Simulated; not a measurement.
# PbTiN3, r2SCANh: a self-consistent calculation at fixed positions

Program: an electronic-structure code (development build), plane waves with its own PAW datasets. The cell is a known structure type with other elements put in, at an estimated volume. It was generated, and needn't be a real material.

## Input

Lengths are in Å, energies in eV and positions fractional. Keys for the starting density, mixing and convergence are left out.

```yaml
crystal:
  lattice:
    - [4.06461473, 0.0, 0.0]
    - [0.0, 4.06461473, 0.0]
    - [0.0, 0.0, 4.06461473]
  atoms:
    - { symbol: Pb, position: [0.0, 0.0, 0.0], spin: 0.0 }
    - { symbol: Ti, position: [0.5, 0.5, 0.5], spin: 1.0 }
    - { symbol: "N", position: [0.0, 0.5, 0.5], spin: 0.0 }
    - { symbol: "N", position: [0.5, 0.0, 0.5], spin: 0.0 }
    - { symbol: "N", position: [0.5, 0.5, 0.0], spin: 0.0 }
kpoints:
  mp_grid: { grid: [3, 3, 3], shift: [0, 0, 0] }
magnetization:
  spin_polarized: true
scf:
  occupations: { method: fermi_dirac }
hamiltonian:
  pseudopotentials: { kind: paw }
  xc: r2scanh
basis:
  ecutwfc: 500
```

## Result

The hybrid ran on the mesh above. Its free energy and density were then corrected to a 5×5×5 mesh, by adding the change that an r2SCAN run showed between the two meshes.

- Free energy: -15576.3874 eV per cell, -3115.2775 eV per atom (its zero depends on the PAW datasets)
- Valence electrons: 41
- k-points at the start of the run: 4
- Spin: collinear
- Total spin moment of the cell: about -3.0 μB

Electrons near each atom are the smooth valence density's integral over a sphere (radii in Å: Pb 1.40, Ti 1.40, N 1.02). The spheres may overlap, only waves up to 11 Å⁻¹ are summed, and the values aren't ionic charges. The spin moments are the program's own, from other spheres that don't overlap.

| Atom | Electrons | Spin moment, μB |
|---|---|---|
| Pb 1 | 11.77 | -0.03 |
| Ti 2 | 11.75 | 0.27 |
| N 3 | 4.67 | -0.96 |
| N 4 | 4.67 | -0.96 |
| N 5 | 4.67 | -0.96 |

Long-wave Fourier components of the smooth valence density, as its integral over the cell times exp(-iG·r), in electrons:

| h k l | d, Å | Re | Im |
|---|---|---|---|
| 0 0 1 | 4.065 | -3.36 | 0.00 |
| 0 1 0 | 4.065 | -3.36 | 0.00 |
| 1 0 0 | 4.065 | -3.36 | 0.00 |
| 0 1 1 | 2.874 | 10.8 | 0.00 |
| 0 1 -1 | 2.874 | 10.8 | 0.00 |
| 1 0 1 | 2.874 | 10.8 | 0.00 |
| 1 0 -1 | 2.874 | 10.8 | 0.00 |
| 1 1 0 | 2.874 | 10.8 | 0.00 |
| 1 -1 0 | 2.874 | 10.8 | 0.00 |
| 1 1 1 | 2.347 | 7.65 | 0.00 |
| 1 1 -1 | 2.347 | 7.65 | 0.00 |
| 1 -1 1 | 2.347 | 7.65 | 0.00 |
| 1 -1 -1 | 2.347 | 7.65 | 0.00 |
| 0 0 2 | 2.032 | 15.5 | 0.00 |

This state isn't known to be the ground state. A hybrid can settle in a wrong state on a partly filled d or f shell, so these values are doubtful.
